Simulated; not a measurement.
# Ta2O7SrF2, r2SCAN: a self-consistent calculation at fixed positions

Program: an electronic-structure code (development build), plane waves with its own PAW datasets. The cell is a known structure type with other elements put in, at an estimated volume. It was generated, and needn't be a real material.

## Input

Lengths are in Å, energies in eV and positions fractional. Keys for the starting density, mixing and convergence are left out.

```yaml
crystal:
  lattice:
    - [0.0, 3.915887, 0.0]
    - [3.915887, 0.0, 0.0]
    - [1.957944, 1.957944, -9.021639]
  atoms:
    - { symbol: Ta, position: [0.38532, 0.38532, 0.22936] }
    - { symbol: Ta, position: [0.61468, 0.61468, 0.77064] }
    - { symbol: O, position: [0.2817, 0.2817, 0.4366] }
    - { symbol: O, position: [0.7183, 0.7183, 0.5634] }
    - { symbol: O, position: [0.6014, 0.1014, 0.7972] }
    - { symbol: O, position: [0.1014, 0.6014, 0.7972] }
    - { symbol: O, position: [0.3986, 0.8986, 0.2028] }
    - { symbol: O, position: [0.8986, 0.3986, 0.2028] }
    - { symbol: Sr, position: [0.0, 0.0, 0.0] }
    - { symbol: O, position: [0.5, 0.5, 0.0] }
    - { symbol: F, position: [0.75, 0.25, 0.5] }
    - { symbol: F, position: [0.25, 0.75, 0.5] }
kpoints:
  mp_grid: { grid: [5, 5, 2], shift: [0.0, 0.0, 0.0] }
magnetization:
  spin_polarized: false
scf:
  occupations: { method: fermi_dirac }
  lower_state_search: "off"
hamiltonian:
  pseudopotentials: { kind: paw }
  xc: r2scan
basis:
  ecutwfc: 500
```

## Result

- Free energy: -29042.8827 eV per cell, -2420.2402 eV per atom (its zero depends on the PAW datasets)
- Energy extrapolated to zero smearing: -29042.7708 eV per cell
- Valence electrons: 92
- k-points at the start of the run: 18
- Spin: not polarised

Electrons near each atom are the smooth valence density's integral over a sphere (radii in Å: Ta 1.40, O 0.95, Sr 1.40, F 0.96). The spheres may overlap, only waves up to 11 Å⁻¹ are summed, and the values aren't ionic charges.

| Atom | Electrons |
|---|---|
| Ta 1 | 12.00 |
| Ta 2 | 12.00 |
| O 3 | 5.48 |
| O 4 | 5.48 |
| O 5 | 5.84 |
| O 6 | 5.84 |
| O 7 | 5.84 |
| O 8 | 5.84 |
| Sr 9 | 8.08 |
| O 10 | 5.80 |
| F 11 | 6.46 |
| F 12 | 6.46 |

Long-wave Fourier components of the smooth valence density, as its integral over the cell times exp(-iG·r), in electrons:

| h k l | d, Å | Re | Im |
|---|---|---|---|
| 0 0 1 | 9.022 | 0.32 | 0.00 |
| 0 0 2 | 4.511 | -3.34 | 0.00 |
| 0 1 0 | 3.827 | -13.2 | 0.00 |
| 0 1 1 | 3.827 | -13.2 | 0.00 |
| 1 0 0 | 3.827 | -13.2 | 0.00 |
| 1 0 1 | 3.827 | -13.2 | 0.00 |
| 0 1 -1 | 3.282 | 13.2 | 0.00 |
| 1 0 -1 | 3.282 | 13.2 | 0.00 |
| 0 1 2 | 3.282 | 13.2 | 0.00 |
| 1 0 2 | 3.282 | 13.2 | 0.00 |
| 0 0 3 | 3.007 | -23.6 | 0.00 |
| 1 -1 0 | 2.769 | 0.97 | 0.00 |
| 1 1 1 | 2.769 | 0.97 | 0.00 |
| 0 1 3 | 2.654 | 3.06 | 0.00 |

This state isn't known to be the ground state.
